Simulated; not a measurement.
# CEr, PBE: a self-consistent calculation at fixed positions

Program: an electronic-structure code (development build), plane waves with its own PAW datasets. The cell is a known structure type with other elements put in, at an estimated volume. It was generated, and needn't be a real material.

## Input

Lengths are in Å, energies in eV and positions fractional. Keys for the starting density, mixing and convergence are left out.

```yaml
crystal:
  lattice:
    - [3.151135, 0.0, 0.0]
    - [0.0, 3.151135, 0.0]
    - [0.0, 0.0, 3.151135]
  atoms:
    - { symbol: C, position: [0.5, 0.5, 0.5] }
    - { symbol: Er, position: [0.0, 0.0, 0.0] }
kpoints:
  mp_grid: { grid: [6, 6, 6], shift: [0.0, 0.0, 0.0] }
magnetization:
  spin_polarized: false
scf:
  occupations: { method: fermi_dirac }
  lower_state_search: "off"
hamiltonian:
  pseudopotentials: { kind: paw }
  xc: pbe
basis:
  ecutwfc: 420
```

## Result

- Free energy: -12335.8572 eV per cell, -6167.9286 eV per atom (its zero depends on the PAW datasets)
- Energy extrapolated to zero smearing: -12335.6166 eV per cell
- Valence electrons: 26
- k-points at the start of the run: 20
- Spin: not polarised

Electrons near each atom are the smooth valence density's integral over a sphere (radii in Å: C 1.06, Er 1.40). The spheres may overlap, only waves up to 11 Å⁻¹ are summed, and the values aren't ionic charges.

| Atom | Electrons |
|---|---|
| C 1 | 3.40 |
| Er 2 | 20.09 |

Long-wave Fourier components of the smooth valence density, as its integral over the cell times exp(-iG·r), in electrons:

| h k l | d, Å | Re | Im |
|---|---|---|---|
| 0 0 1 | 3.151 | 12.5 | 0.00 |
| 0 1 0 | 3.151 | 12.5 | 0.00 |
| 1 0 0 | 3.151 | 12.5 | 0.00 |
| 0 1 1 | 2.228 | 12.9 | 0.00 |
| 0 1 -1 | 2.228 | 12.9 | 0.00 |
| 1 0 1 | 2.228 | 12.9 | 0.00 |
| 1 0 -1 | 2.228 | 12.9 | 0.00 |
| 1 1 0 | 2.228 | 12.9 | 0.00 |
| 1 -1 0 | 2.228 | 12.9 | 0.00 |
| 1 1 1 | 1.819 | 8.37 | 0.00 |
| 1 1 -1 | 1.819 | 8.37 | 0.00 |
| 1 -1 1 | 1.819 | 8.37 | 0.00 |
| 1 -1 -1 | 1.819 | 8.37 | 0.00 |
| 0 0 2 | 1.576 | 7.74 | 0.00 |

This state isn't known to be the ground state.
